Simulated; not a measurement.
# N4Th4, RPBE with spin-orbit coupling: a self-consistent calculation at fixed positions

Program: an electronic-structure code (development build), plane waves with its own PAW datasets. The cell is strained, with displaced atoms. It was generated, and needn't be a real material.

## Input

Lengths are in Å, energies in eV and positions fractional. Keys for the starting density, mixing and convergence are left out.

```yaml
crystal:
  lattice:
    - [-2.399141, 2.68705, 5.209769]
    - [2.518175, -2.568407, 5.209964]
    - [2.569392, 2.738463, 0.059419]
  atoms:
    - { symbol: "N", position: [0.029542, 0.987147, 0.968541] }
    - { symbol: "N", position: [0.979724, 0.511348, 0.506006] }
    - { symbol: "N", position: [0.490643, 0.950489, 0.5444] }
    - { symbol: "N", position: [0.540381, 0.515876, 0.948841] }
    - { symbol: Th, position: [0.288748, 0.260102, 0.02171] }
    - { symbol: Th, position: [0.24636, 0.796665, 0.422189] }
    - { symbol: Th, position: [0.754692, 0.236106, 0.399609] }
    - { symbol: Th, position: [0.753439, 0.752222, 0.004075] }
kpoints:
  mp_grid: { grid: [3, 3, 5], shift: [0.5, 0.5, 0.0] }
magnetization:
  noncollinear: true
  spin_orbit: true
scf:
  occupations: { method: cold, width: 0.0289 }
hamiltonian:
  pseudopotentials: { kind: paw_fr }
  xc: rpbe
total_charge: 2
basis:
  ecutwfc: 420
```

## Result

- Free energy: -54883.9519 eV per cell, -6860.4940 eV per atom (its zero depends on the PAW datasets)
- Energy extrapolated to zero smearing: -54883.9515 eV per cell
- Valence electrons: 66
- k-points at the start of the run: 23
- Spin: spinor wavefunctions, with every site's spin moment under 0.01 μB

Electrons near each atom are the smooth valence density's integral over a sphere (radii in Å: N 1.02, Th 1.40). The spheres may overlap, only waves up to 11 Å⁻¹ are summed, and the values aren't ionic charges.

| Atom | Electrons |
|---|---|
| N 1 | 4.86 |
| N 2 | 4.69 |
| N 3 | 4.89 |
| N 4 | 4.76 |
| Th 5 | 8.42 |
| Th 6 | 8.68 |
| Th 7 | 8.48 |
| Th 8 | 8.57 |

Long-wave Fourier components of the smooth valence density, as its integral over the cell times exp(-iG·r), in electrons:

| h k l | d, Å | Re | Im |
|---|---|---|---|
| 0 1 0 | 5.917 | 2.63 | 2.33 |
| 1 0 0 | 5.908 | -1.42 | 0.91 |
| 1 1 0 | 5.208 | 0.10 | -2.95 |
| 0 0 1 | 3.746 | 1.52 | -3.50 |
| 1 -1 0 | 3.591 | 0.24 | -3.51 |
| 1 0 1 | 3.271 | -1.23 | -0.66 |
| 0 1 -1 | 3.217 | 0.38 | -0.44 |
| 1 2 0 | 3.128 | 5.43 | -1.72 |
| 2 1 0 | 3.124 | 0.99 | 1.23 |
| 0 1 1 | 3.115 | -2.60 | -1.20 |
| 1 1 1 | 3.088 | -0.58 | -0.88 |
| 1 0 -1 | 3.066 | -0.93 | 1.84 |
| 1 1 -1 | 2.996 | -1.36 | 4.74 |
| 0 2 0 | 2.958 | -1.28 | 3.44 |

This state isn't known to be the ground state.
